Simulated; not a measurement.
# O2CaNi, HSE06: a self-consistent calculation at fixed positions

Program: an electronic-structure code (development build), plane waves with its own PAW datasets. The cell is a known structure type with other elements put in, at an estimated volume. It was generated, and needn't be a real material.

## Input

Lengths are in Å, energies in eV and positions fractional. Keys for the starting density, mixing and convergence are left out.

```yaml
crystal:
  lattice:
    - [3.22791, 0.0, 0.0]
    - [-1.613955, 2.795452, 0.0]
    - [0.0, -1.863631, 5.352445]
  atoms:
    - { symbol: O, position: [0.2416, 0.4832, 0.7248] }
    - { symbol: O, position: [0.7584, 0.5168, 0.2752] }
    - { symbol: Ca, position: [0.0, 0.0, 0.0] }
    - { symbol: Ni, position: [0.5, 0.0, 0.5], spin: 2.0 }
kpoints:
  mp_grid: { grid: [4, 4, 2], shift: [0, 0, 0] }
magnetization:
  spin_polarized: true
scf:
  occupations: { method: fermi_dirac, width: 0.0651 }
hamiltonian:
  pseudopotentials: { kind: paw }
  xc: hse06
basis:
  ecutwfc: 420
```

## Result

The hybrid ran on the mesh above. Its free energy and density were then corrected to a 6×7×4 mesh, by adding the change that a PBE run showed between the two meshes.

- Free energy: -8793.1963 eV per cell, -2198.2991 eV per atom (its zero depends on the PAW datasets)
- Valence electrons: 40
- k-points at the start of the run: 14
- Spin: collinear
- Total spin moment of the cell: about 2.0 μB

Electrons near each atom are the smooth valence density's integral over a sphere (radii in Å: O 0.95, Ca 1.40, Ni 1.38). The spheres may overlap, only waves up to 11 Å⁻¹ are summed, and the values aren't ionic charges. The spin moments are the program's own, from other spheres that don't overlap.

| Atom | Electrons | Spin moment, μB |
|---|---|---|
| O 1 | 5.68 | 0.13 |
| O 2 | 5.68 | 0.13 |
| Ca 3 | 8.64 | 0.01 |
| Ni 4 | 17.11 | 1.74 |

Long-wave Fourier components of the smooth valence density, as its integral over the cell times exp(-iG·r), in electrons:

| h k l | d, Å | Re | Im |
|---|---|---|---|
| 0 0 1 | 5.352 | -9.95 | 0.00 |
| 1 0 0 | 2.754 | -7.19 | 0.00 |
| 0 1 -1 | 2.754 | -7.19 | 0.00 |
| 1 -1 0 | 2.754 | -7.19 | 0.00 |
| 0 0 2 | 2.676 | 9.78 | 0.00 |
| 1 0 -1 | 2.640 | 9.41 | 0.00 |
| 1 -1 1 | 2.640 | 9.41 | 0.00 |
| 0 1 0 | 2.640 | 9.41 | 0.00 |
| 1 0 1 | 2.294 | 23.0 | 0.00 |
| 0 1 -2 | 2.294 | 23.0 | 0.00 |
| 1 -1 -1 | 2.294 | 23.0 | 0.00 |
| 1 0 -2 | 2.108 | -5.44 | 0.00 |
| 1 -1 2 | 2.108 | -5.44 | 0.00 |
| 0 1 1 | 2.108 | -5.44 | 0.00 |

This state isn't known to be the ground state.
